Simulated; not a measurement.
# AuNd, PBE: a self-consistent calculation at fixed positions

Program: an electronic-structure code (development build), plane waves with its own PAW datasets. The cell is a crystal's, with a point defect. It was generated, and needn't be a real material.

## Input

Lengths are in Å, energies in eV and positions fractional. Keys for the starting density, mixing and convergence are left out.

```yaml
crystal:
  lattice:
    - [3.499831, -0.018443, -0.001019]
    - [-0.018443, 3.570671, -0.03689]
    - [-0.001019, -0.03689, 3.667506]
  atoms:
    - { symbol: Au, position: [0.499737, 0.494367, 0.489108] }
    - { symbol: Nd, position: [0.969493, 0.965998, 0.991294] }
kpoints:
  mp_grid: { grid: [5, 5, 5], shift: [0.5, 0.0, 0.5] }
magnetization:
  spin_polarized: false
scf:
  occupations: { method: fermi_dirac }
  lower_state_search: "off"
hamiltonian:
  pseudopotentials: { kind: paw }
  xc: pbe
basis:
  ecutwfc: 420
```

## Result

- Free energy: -20480.1336 eV per cell, -10240.0668 eV per atom (its zero depends on the PAW datasets)
- Energy extrapolated to zero smearing: -20479.8455 eV per cell
- Valence electrons: 33
- k-points at the start of the run: 63
- Spin: not polarised

Electrons near each atom are the smooth valence density's integral over a sphere (radii in Å: Au 1.40, Nd 1.40). The spheres may overlap, only waves up to 11 Å⁻¹ are summed, and the values aren't ionic charges.

| Atom | Electrons |
|---|---|
| Au 1 | 17.94 |
| Nd 2 | 11.62 |

Long-wave Fourier components of the smooth valence density, as its integral over the cell times exp(-iG·r), in electrons:

| h k l | d, Å | Re | Im |
|---|---|---|---|
| 0 0 1 | 3.667 | -5.48 | -0.49 |
| 0 1 0 | 3.570 | -5.65 | 1.23 |
| 1 0 0 | 3.500 | -5.61 | 1.48 |
| 0 1 -1 | 2.584 | 15.3 | 0.50 |
| 1 0 -1 | 2.533 | 14.9 | 0.04 |
| 0 1 1 | 2.532 | 14.7 | 2.37 |
| 1 0 1 | 2.531 | 14.8 | 1.93 |
| 1 -1 0 | 2.512 | 14.8 | -0.44 |
| 1 1 0 | 2.486 | 14.2 | 2.31 |
| 1 -1 1 | 2.086 | -3.86 | -0.14 |
| 1 1 -1 | 2.072 | -4.05 | 1.45 |
| 1 -1 -1 | 2.059 | -3.79 | 0.48 |
| 1 1 1 | 2.044 | -4.10 | 0.77 |
| 0 0 2 | 1.833 | 8.33 | 1.08 |

This state isn't known to be the ground state.
